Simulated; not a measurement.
# Ag2Au, PBE: a self-consistent calculation at fixed positions

Program: an electronic-structure code (development build), plane waves with its own PAW datasets. The cell is a known structure type with other elements put in, then strained and with its atoms displaced. It was generated, and needn't be a real material.

## Input

Lengths are in Å, energies in eV and positions fractional. Keys for the starting density, mixing and convergence are left out.

```yaml
crystal:
  lattice:
    - [0.026544, 3.516131, 0.017526]
    - [3.566853, 0.026544, 0.008201]
    - [1.781869, 1.739645, -6.359602]
  atoms:
    - { symbol: Ag, position: [0.404598, 0.38004, 0.248648] }
    - { symbol: Ag, position: [0.61615, 0.615613, 0.747781] }
    - { symbol: Au, position: [0.000254, 0.001144, 0.999806] }
kpoints:
  mp_grid: { grid: [5, 5, 3], shift: [0.5, 0.5, 0.5] }
magnetization:
  spin_polarized: false
scf:
  occupations: { method: fermi_dirac }
  lower_state_search: "off"
hamiltonian:
  pseudopotentials: { kind: paw }
  xc: pbe
basis:
  ecutwfc: 420
```

## Result

- Free energy: -28329.2553 eV per cell, -9443.0851 eV per atom (its zero depends on the PAW datasets)
- Energy extrapolated to zero smearing: -28329.2462 eV per cell
- Valence electrons: 57
- k-points at the start of the run: 38
- Spin: not polarised

Electrons near each atom are the smooth valence density's integral over a sphere (radii in Å: Ag 1.40, Au 1.40). The spheres may overlap, only waves up to 11 Å⁻¹ are summed, and the values aren't ionic charges.

| Atom | Electrons |
|---|---|
| Ag 1 | 17.83 |
| Ag 2 | 17.83 |
| Au 3 | 17.68 |

Long-wave Fourier components of the smooth valence density, as its integral over the cell times exp(-iG·r), in electrons:

| h k l | d, Å | Re | Im |
|---|---|---|---|
| 0 0 1 | 6.372 | 16.9 | 0.02 |
| 0 1 0 | 3.439 | -7.32 | -0.37 |
| 0 1 1 | 3.430 | -5.49 | -0.54 |
| 1 0 0 | 3.398 | -8.58 | 1.39 |
| 1 0 1 | 3.381 | -3.87 | 0.90 |
| 0 0 2 | 3.186 | -14.0 | -0.56 |
| 0 1 -1 | 2.738 | 26.6 | -0.05 |
| 0 1 2 | 2.725 | 28.0 | 0.57 |
| 1 0 -1 | 2.722 | 25.0 | -1.13 |
| 1 0 2 | 2.695 | 28.8 | -0.78 |
| 1 1 1 | 2.523 | 31.4 | -0.94 |
| 1 -1 0 | 2.485 | 31.1 | -1.64 |
| 1 1 0 | 2.354 | 12.4 | -0.25 |
| 1 1 2 | 2.337 | 5.44 | 0.05 |

This state isn't known to be the ground state.
